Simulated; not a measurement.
# O3LaV, PBE: a self-consistent calculation at fixed positions

Program: an electronic-structure code (development build), plane waves with its own PAW datasets. The cell is strained, with displaced atoms. It was generated, and needn't be a real material.

## Input

Lengths are in Å, energies in eV and positions fractional. Keys for the starting density, mixing and convergence are left out.

```yaml
crystal:
  lattice:
    - [3.940687, -0.041632, -0.018535]
    - [-0.041632, 3.906962, -0.023536]
    - [-0.018535, -0.023536, 3.91612]
  atoms:
    - { symbol: O, position: [0.500772, 0.482124, 0.051173] }
    - { symbol: O, position: [0.025385, 0.516537, 0.44688] }
    - { symbol: O, position: [0.414366, 0.995117, 0.544627] }
    - { symbol: La, position: [0.00362, 0.938007, 0.971723] }
    - { symbol: V, position: [0.521539, 0.465546, 0.483714] }
kpoints:
  mp_grid: { grid: [5, 5, 5], shift: [0.0, 0.0, 0.0] }
magnetization:
  spin_polarized: false
scf:
  occupations: { method: cold, width: 0.0228 }
  lower_state_search: "off"
hamiltonian:
  pseudopotentials: { kind: paw }
  xc: pbe
basis:
  ecutwfc: 420
```

## Result

- Free energy: -10870.2981 eV per cell, -2174.0596 eV per atom (its zero depends on the PAW datasets)
- Energy extrapolated to zero smearing: -10870.2978 eV per cell
- Valence electrons: 42
- k-points at the start of the run: 63
- Spin: not polarised

Electrons near each atom are the smooth valence density's integral over a sphere (radii in Å: O 0.95, La 1.40, V 1.40). The spheres may overlap, only waves up to 11 Å⁻¹ are summed, and the values aren't ionic charges.

| Atom | Electrons |
|---|---|
| O 1 | 5.79 |
| O 2 | 5.72 |
| O 3 | 5.73 |
| La 4 | 8.23 |
| V 5 | 13.61 |

Long-wave Fourier components of the smooth valence density, as the integral over the cell of the density times exp(-iG·r), in electrons:

| h k l | d, Å | Re | Im |
|---|---|---|---|
| 1 0 0 | 3.940 | -8.22 | -2.24 |
| 0 0 1 | 3.916 | -8.89 | -1.82 |
| 0 1 0 | 3.906 | -9.18 | 0.25 |
| 1 -1 0 | 2.804 | 6.91 | -6.57 |
| 1 0 -1 | 2.791 | 6.22 | 1.28 |
| 0 1 -1 | 2.782 | 7.19 | -3.31 |
| 1 0 1 | 2.764 | 7.11 | 2.00 |
| 0 1 1 | 2.749 | 6.15 | 7.25 |
| 1 1 0 | 2.745 | 7.48 | 1.13 |
| 1 -1 1 | 2.282 | 5.95 | 1.38 |
| 1 -1 -1 | 2.278 | 5.26 | 3.61 |
| 1 1 -1 | 2.264 | 4.08 | 2.72 |
| 1 1 1 | 2.232 | 5.70 | 0.37 |
| 2 0 0 | 1.970 | 13.9 | 0.10 |

This state isn't known to be the ground state.
